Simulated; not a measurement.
# TlBiS2, revPBE: a self-consistent calculation at fixed positions

Program: an electronic-structure code (development build), plane waves with its own PAW datasets. The cell is strained, with displaced atoms. It was generated, and needn't be a real material.

## Input

Lengths are in Å, energies in eV and positions fractional. Keys for the starting density, mixing and convergence are left out.

```yaml
crystal:
  lattice:
    - [2.089786, 3.640913, 0.027146]
    - [-2.025198, 3.603624, 0.025583]
    - [-0.018751, -2.360765, 7.465133]
  atoms:
    - { symbol: Tl, position: [0.488516, 0.479086, 0.491962] }
    - { symbol: Bi, position: [0.966716, 0.055661, 0.973637] }
    - { symbol: S, position: [0.22833, 0.271589, 0.796043] }
    - { symbol: S, position: [0.786538, 0.736766, 0.18576] }
kpoints:
  mp_grid: { grid: [5, 5, 3], shift: [0.0, 0.5, 0.0] }
magnetization:
  spin_polarized: false
scf:
  occupations: { method: fermi_dirac }
  lower_state_search: "off"
hamiltonian:
  pseudopotentials: { kind: paw }
  xc: revpbe
basis:
  ecutwfc: 420
```

## Result

- Free energy: -25672.7981 eV per cell, -6418.1995 eV per atom (its zero depends on the PAW datasets)
- Energy extrapolated to zero smearing: -25672.7977 eV per cell
- Valence electrons: 40
- k-points at the start of the run: 38
- Spin: not polarised

Electrons near each atom are the smooth valence density's integral over a sphere (radii in Å: Tl 1.40, Bi 1.40, S 1.32). The spheres may overlap, only waves up to 11 Å⁻¹ are summed, and the values aren't ionic charges.

| Atom | Electrons |
|---|---|
| Tl 1 | 11.14 |
| Bi 2 | 12.69 |
| S 3 | 5.34 |
| S 4 | 5.24 |

Long-wave Fourier components of the smooth valence density, as its integral over the cell times exp(-iG·r), in electrons:

| h k l | d, Å | Re | Im |
|---|---|---|---|
| 0 0 1 | 7.482 | 5.14 | 1.76 |
| 0 0 2 | 3.741 | 11.8 | 3.29 |
| 1 1 -1 | 3.567 | -2.06 | -3.60 |
| 1 0 0 | 3.564 | 2.12 | 1.24 |
| 0 1 0 | 3.510 | -0.18 | -4.09 |
| 1 1 0 | 3.461 | 10.0 | 0.82 |
| 1 0 -1 | 3.425 | 11.2 | 1.13 |
| 0 1 -1 | 3.378 | 9.20 | -3.18 |
| 1 0 1 | 3.044 | 19.8 | 3.82 |
| 1 1 -2 | 3.023 | 17.8 | -3.54 |
| 0 1 1 | 3.009 | 19.4 | 0.01 |
| 1 1 1 | 2.839 | -0.22 | -1.41 |
| 1 0 -2 | 2.801 | -2.68 | -0.12 |
| 0 1 -2 | 2.776 | -3.22 | -4.40 |

This state isn't known to be the ground state.
